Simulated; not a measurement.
# ZnCo2, a composed functional: a self-consistent calculation at fixed positions

Program: an electronic-structure code (development build), plane waves with its own PAW datasets. The cell is a known structure type with other elements put in, then strained and with its atoms displaced. It was generated, and needn't be a real material.

## Input

Lengths are in Å, energies in eV and positions fractional. Keys for the starting density, mixing and convergence are left out.

```yaml
crystal:
  lattice:
    - [3.005019, -0.095627, 0.107611]
    - [-1.585325, 2.657138, -0.039108]
    - [0.226601, -1.712516, 4.925024]
  atoms:
    - { symbol: Zn, position: [0.997227, 0.983909, 0.022444] }
    - { symbol: Co, position: [0.277798, 0.534718, 0.77439] }
    - { symbol: Co, position: [0.778361, 0.515372, 0.303452] }
kpoints:
  mp_grid: { grid: [7, 7, 4], shift: [0.5, 0.0, 0.5] }
magnetization:
  spin_polarized: false
scf:
  occupations: { method: fermi_dirac }
  lower_state_search: "off"
hamiltonian:
  pseudopotentials: { kind: paw }
  xc: { exchange: r2scan, correlation: pbe }
basis:
  ecutwfc: 500
```

## Result

- Free energy: -13582.2038 eV per cell, -4527.4013 eV per atom (its zero depends on the PAW datasets)
- Energy extrapolated to zero smearing: -13582.0696 eV per cell
- Valence electrons: 46
- k-points at the start of the run: 98
- Spin: not polarised

Electrons near each atom are the smooth valence density's integral over a sphere (radii in Å: Zn 1.40, Co 1.39). The spheres may overlap, only waves up to 11 Å⁻¹ are summed, and the values aren't ionic charges.

| Atom | Electrons |
|---|---|
| Zn 1 | 12.63 |
| Co 2 | 16.93 |
| Co 3 | 16.64 |

Long-wave Fourier components of the smooth valence density, as its integral over the cell times exp(-iG·r), in electrons:

| h k l | d, Å | Re | Im |
|---|---|---|---|
| 0 0 1 | 4.925 | 7.59 | -0.78 |
| 1 -1 0 | 2.604 | 6.24 | -0.61 |
| 0 1 -1 | 2.559 | 10.9 | 2.16 |
| 1 -1 1 | 2.558 | -14.5 | 4.22 |
| 1 0 0 | 2.519 | 7.60 | 0.12 |
| 0 1 0 | 2.468 | -14.7 | 4.29 |
| 0 0 2 | 2.463 | -12.4 | 8.32 |
| 1 0 -1 | 2.344 | -14.4 | -0.33 |
| 1 0 1 | 2.154 | 25.2 | -9.12 |
| 0 1 -2 | 2.115 | 24.6 | 8.84 |
| 1 -1 -1 | 2.109 | 26.1 | 4.86 |
| 1 -1 2 | 2.039 | 10.1 | -4.56 |
| 0 1 1 | 1.968 | 6.68 | -0.43 |
| 1 0 -2 | 1.860 | 8.68 | 2.73 |

This state isn't known to be the ground state.
